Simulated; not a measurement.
# Mg4Ge4Ba2, PBE: a self-consistent calculation at fixed positions

Program: an electronic-structure code (development build), plane waves with its own PAW datasets. The cell is a crystal's, with a point defect. It was generated, and needn't be a real material.

## Input

Lengths are in Å, energies in eV and positions fractional. Keys for the starting density, mixing and convergence are left out.

```yaml
crystal:
  lattice:
    - [-2.073173, 7.206287, 5.46346]
    - [4.55747, 0.081448, 0.068744]
    - [2.236069, 2.360912, -5.345392]
  atoms:
    - { symbol: Mg, position: [0.348827, 0.240864, 0.854613] }
    - { symbol: Mg, position: [0.847965, 0.26289, 0.400584] }
    - { symbol: Ge, position: [0.106554, 0.758257, 0.58315] }
    - { symbol: Mg, position: [0.626473, 0.773569, 0.098616] }
    - { symbol: Mg, position: [0.183823, 0.415045, 0.379713] }
    - { symbol: Ge, position: [0.683724, 0.367778, 0.925654] }
    - { symbol: Ge, position: [0.245483, 0.626212, 0.059668] }
    - { symbol: Ge, position: [0.80302, 0.601359, 0.582839] }
    - { symbol: Ba, position: [0.987973, 0.980903, 0.016555] }
    - { symbol: Ba, position: [0.524208, 0.064036, 0.492648] }
kpoints:
  mp_grid: { grid: [2, 4, 3], shift: [0.5, 0.5, 0.0] }
magnetization:
  spin_polarized: false
scf:
  occupations: { method: fermi_dirac, width: 0.0445 }
  lower_state_search: "off"
hamiltonian:
  pseudopotentials: { kind: paw }
  xc: pbe
basis:
  ecutwfc: 420
```

## Result

- Free energy: -36775.0825 eV per cell, -3677.5082 eV per atom (its zero depends on the PAW datasets)
- Energy extrapolated to zero smearing: -36775.0690 eV per cell
- Valence electrons: 116
- k-points at the start of the run: 12
- Spin: not polarised

Electrons near each atom are the smooth valence density's integral over a sphere (radii in Å: Mg 1.40, Ge 1.40, Ba 1.40). The spheres may overlap, only waves up to 11 Å⁻¹ are summed, and the values aren't ionic charges.

| Atom | Electrons |
|---|---|
| Mg 1 | 8.89 |
| Mg 2 | 9.11 |
| Ge 3 | 12.79 |
| Mg 4 | 9.03 |
| Mg 5 | 9.47 |
| Ge 6 | 13.04 |
| Ge 7 | 13.08 |
| Ge 8 | 13.06 |
| Ba 9 | 7.46 |
| Ba 10 | 7.41 |

Long-wave Fourier components of the smooth valence density, as the integral over the cell of the density times exp(-iG·r), in electrons:

| h k l | d, Å | Re | Im |
|---|---|---|---|
| 1 0 0 | 8.825 | 7.03 | 3.24 |
| 0 0 1 | 5.688 | 0.13 | 2.98 |
| 1 0 -1 | 5.406 | -13.4 | -2.81 |
| 2 0 0 | 4.413 | -25.8 | -13.0 |
| 1 0 1 | 4.332 | -20.9 | -6.02 |
| 0 1 0 | 4.242 | -19.8 | 4.01 |
| 1 -1 -1 | 4.153 | -18.8 | 4.67 |
| 0 1 1 | 4.063 | 1.64 | -2.41 |
| 1 -1 0 | 4.000 | -10.6 | -10.5 |
| 2 0 -1 | 3.978 | -2.35 | -6.14 |
| 1 1 0 | 3.669 | 3.44 | 8.88 |
| 2 -1 -1 | 3.512 | -0.04 | 9.41 |
| 1 1 1 | 3.355 | 13.3 | 0.62 |
| 2 -1 0 | 3.242 | 10.9 | 1.23 |

This state isn't known to be the ground state.
